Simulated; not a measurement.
# SbF6Na, r2SCAN: a self-consistent calculation at fixed positions

Program: an electronic-structure code (development build), plane waves with its own PAW datasets. The cell is strained, with displaced atoms. It was generated, and needn't be a real material.

## Input

Lengths are in Å, energies in eV and positions fractional. Keys for the starting density, mixing and convergence are left out.

```yaml
crystal:
  lattice:
    - [0.094277, 4.114886, 4.175383]
    - [4.043368, 0.032801, 4.236859]
    - [3.987884, 4.120878, 0.088285]
  atoms:
    - { symbol: Sb, position: [0.003011, 0.008171, 0.993025] }
    - { symbol: F, position: [0.792139, 0.212848, 0.218511] }
    - { symbol: F, position: [0.226229, 0.767186, 0.218438] }
    - { symbol: F, position: [0.22054, 0.773271, 0.788983] }
    - { symbol: F, position: [0.785259, 0.216992, 0.777938] }
    - { symbol: F, position: [0.21486, 0.215477, 0.786653] }
    - { symbol: F, position: [0.775363, 0.786563, 0.213936] }
    - { symbol: Na, position: [0.505636, 0.506046, 0.497422] }
kpoints:
  mp_grid: { grid: [4, 4, 4], shift: [0.0, 0.0, 0.0] }
magnetization:
  spin_polarized: false
scf:
  occupations: { method: fermi_dirac, width: 0.0345 }
  lower_state_search: "off"
hamiltonian:
  pseudopotentials: { kind: paw }
  xc: r2scan
basis:
  ecutwfc: 500
```

## Result

- Free energy: -12848.9633 eV per cell, -1606.1204 eV per atom (its zero depends on the PAW datasets)
- Energy extrapolated to zero smearing: -12848.9633 eV per cell
- Valence electrons: 66
- k-points at the start of the run: 36
- Spin: not polarised

Electrons near each atom are the smooth valence density's integral over a sphere (radii in Å: Sb 1.40, F 0.96, Na 1.40). The spheres may overlap, only waves up to 11 Å⁻¹ are summed, and the values aren't ionic charges.

| Atom | Electrons |
|---|---|
| Sb 1 | 16.04 |
| F 2 | 6.93 |
| F 3 | 6.83 |
| F 4 | 6.90 |
| F 5 | 6.87 |
| F 6 | 6.89 |
| F 7 | 6.82 |
| Na 8 | 8.33 |

Long-wave Fourier components of the smooth valence density, as its integral over the cell times exp(-iG·r), in electrons:

| h k l | d, Å | Re | Im |
|---|---|---|---|
| 1 1 1 | 4.788 | 11.2 | 0.24 |
| 0 1 0 | 4.737 | 10.9 | -0.02 |
| 0 0 1 | 4.652 | 11.6 | 0.27 |
| 1 0 0 | 4.641 | 11.2 | -0.06 |
| 1 1 0 | 4.160 | 31.4 | -1.33 |
| 1 0 1 | 4.101 | 31.1 | -0.03 |
| 0 1 1 | 3.966 | 31.0 | 0.19 |
| 2 1 1 | 2.930 | 5.77 | -2.08 |
| 1 2 1 | 2.925 | 5.74 | -0.89 |
| 0 1 -1 | 2.912 | 5.85 | -0.79 |
| 1 1 2 | 2.865 | 5.87 | 0.17 |
| 1 -1 0 | 2.838 | 5.70 | 2.37 |
| 1 0 -1 | 2.819 | 6.05 | -1.53 |
| 2 2 1 | 2.527 | -0.30 | -0.13 |

This state isn't known to be the ground state.
